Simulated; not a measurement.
# Mn6Ge6Pr, r2SCAN: a self-consistent calculation at fixed positions

Program: an electronic-structure code (development build), plane waves with its own PAW datasets. The cell is a known structure type with other elements put in, then strained and with its atoms displaced. It was generated, and needn't be a real material.

## Input

Lengths are in Å, energies in eV and positions fractional. Keys for the starting density, mixing and convergence are left out.

```yaml
crystal:
  lattice:
    - [2.644126, 4.631967, 0.00094]
    - [-2.657204, 4.639518, 0.016008]
    - [-0.023748, 0.015421, 8.44389]
  atoms:
    - { symbol: Mn, position: [0.549426, 0.501874, 0.268643] }
    - { symbol: Mn, position: [0.516709, 0.931404, 0.254215] }
    - { symbol: Mn, position: [0.022096, 0.505466, 0.252479] }
    - { symbol: Mn, position: [0.934633, 0.503849, 0.744673] }
    - { symbol: Mn, position: [0.474076, 0.06306, 0.767242] }
    - { symbol: Mn, position: [0.497086, 0.505982, 0.733353] }
    - { symbol: Ge, position: [0.335775, 0.339793, 0.491895] }
    - { symbol: Ge, position: [0.665742, 0.685646, 0.491957] }
    - { symbol: Pr, position: [0.961835, 0.997869, 0.514699] }
    - { symbol: Ge, position: [0.00983, 0.006491, 0.177922] }
    - { symbol: Ge, position: [0.935211, 0.059859, 0.826029] }
    - { symbol: Ge, position: [0.344937, 0.278849, 0.99216] }
    - { symbol: Ge, position: [0.639992, 0.649254, 0.003918] }
kpoints:
  mp_grid: { grid: [4, 4, 2], shift: [0.0, 0.5, 0.0] }
magnetization:
  spin_polarized: false
scf:
  occupations: { method: fermi_dirac }
  lower_state_search: standard
hamiltonian:
  pseudopotentials: { kind: paw }
  xc: r2scan
basis:
  ecutwfc: 500
```

## Result

- Free energy: -56184.1385 eV per cell, -4321.8568 eV per atom (its zero depends on the PAW datasets)
- Energy extrapolated to zero smearing: -56183.7462 eV per cell
- Valence electrons: 187
- k-points at the start of the run: 16
- Spin: not polarised

Electrons near each atom are the smooth valence density's integral over a sphere (radii in Å: Mn 1.40, Ge 1.40, Pr 1.40). The spheres may overlap, only waves up to 11 Å⁻¹ are summed, and the values aren't ionic charges.

| Atom | Electrons |
|---|---|
| Mn 1 | 14.88 |
| Mn 2 | 14.89 |
| Mn 3 | 14.61 |
| Mn 4 | 14.68 |
| Mn 5 | 14.85 |
| Mn 6 | 14.75 |
| Ge 7 | 13.19 |
| Ge 8 | 13.39 |
| Pr 9 | 10.57 |
| Ge 10 | 12.90 |
| Ge 11 | 13.12 |
| Ge 12 | 13.09 |
| Ge 13 | 13.00 |

Long-wave Fourier components of the smooth valence density, as its integral over the cell times exp(-iG·r), in electrons:

| h k l | d, Å | Re | Im |
|---|---|---|---|
| 0 0 1 | 8.444 | -2.28 | -0.16 |
| 1 1 0 | 4.636 | -15.4 | -8.71 |
| 0 1 0 | 4.608 | -16.0 | -4.07 |
| 1 0 0 | 4.596 | -20.6 | 11.7 |
| 0 0 2 | 4.222 | -33.3 | 4.89 |
| 1 1 1 | 4.070 | -5.42 | -3.31 |
| 1 1 -1 | 4.057 | 6.12 | -7.33 |
| 0 1 1 | 4.056 | 21.5 | -5.04 |
| 1 0 -1 | 4.042 | 4.53 | -0.54 |
| 0 1 -1 | 4.033 | -5.81 | -6.35 |
| 1 0 1 | 4.032 | -2.36 | -2.77 |
| 1 1 2 | 3.127 | -7.55 | 2.19 |
| 0 1 2 | 3.123 | 5.14 | 0.55 |
| 1 1 -2 | 3.116 | -3.62 | 11.6 |

This state isn't known to be the ground state.
